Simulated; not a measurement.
# SY, r2SCAN: a self-consistent calculation at fixed positions

Program: an electronic-structure code (development build), plane waves with its own PAW datasets. The cell is a known structure type with other elements put in, then strained and with its atoms displaced. It was generated, and needn't be a real material.

## Input

Lengths are in Å, energies in eV and positions fractional. Keys for the starting density, mixing and convergence are left out.

```yaml
crystal:
  lattice:
    - [0.063398, 2.855075, 2.954485]
    - [2.733017, 0.138981, 2.878901]
    - [2.792893, 2.839368, 0.079105]
  atoms:
    - { symbol: S, position: [0.518055, 0.429541, 0.435177] }
    - { symbol: "Y", position: [0.990484, 0.954847, 0.012688] }
kpoints:
  mp_grid: { grid: [6, 6, 6], shift: [0.0, 0.5, 0.5] }
magnetization:
  spin_polarized: false
scf:
  occupations: { method: fermi_dirac }
  lower_state_search: "off"
hamiltonian:
  pseudopotentials: { kind: paw }
  xc: r2scan
basis:
  ecutwfc: 500
```

## Result

- Free energy: -4769.6024 eV per cell, -2384.8012 eV per atom (its zero depends on the PAW datasets)
- Energy extrapolated to zero smearing: -4769.5824 eV per cell
- Valence electrons: 17
- k-points at the start of the run: 108
- Spin: not polarised

Electrons near each atom are the smooth valence density's integral over a sphere (radii in Å: S 1.32, Y 1.40). The spheres may overlap, only waves up to 11 Å⁻¹ are summed, and the values aren't ionic charges.

| Atom | Electrons |
|---|---|
| S 1 | 5.56 |
| Y 2 | 8.99 |

Long-wave Fourier components of the smooth valence density, as its integral over the cell times exp(-iG·r), in electrons:

| h k l | d, Å | Re | Im |
|---|---|---|---|
| 1 1 1 | 3.333 | 3.37 | -0.63 |
| 1 0 0 | 3.230 | 2.68 | 0.70 |
| 0 0 1 | 3.214 | 2.91 | -1.68 |
| 0 1 0 | 3.119 | 2.68 | 0.29 |
| 1 1 0 | 2.874 | 7.09 | 2.49 |
| 1 0 1 | 2.773 | 6.96 | 0.56 |
| 0 1 1 | 2.729 | 5.99 | 2.60 |
| 2 1 1 | 2.052 | 3.58 | 1.50 |
| 1 1 2 | 1.990 | 3.03 | 1.24 |
| 1 0 -1 | 1.980 | 3.39 | -0.02 |
| 1 2 1 | 1.978 | 2.62 | 2.15 |
| 0 1 -1 | 1.943 | 3.20 | 0.97 |
| 1 -1 0 | 1.903 | 2.94 | -0.89 |
| 2 2 1 | 1.753 | 1.62 | 0.92 |

This state isn't known to be the ground state.
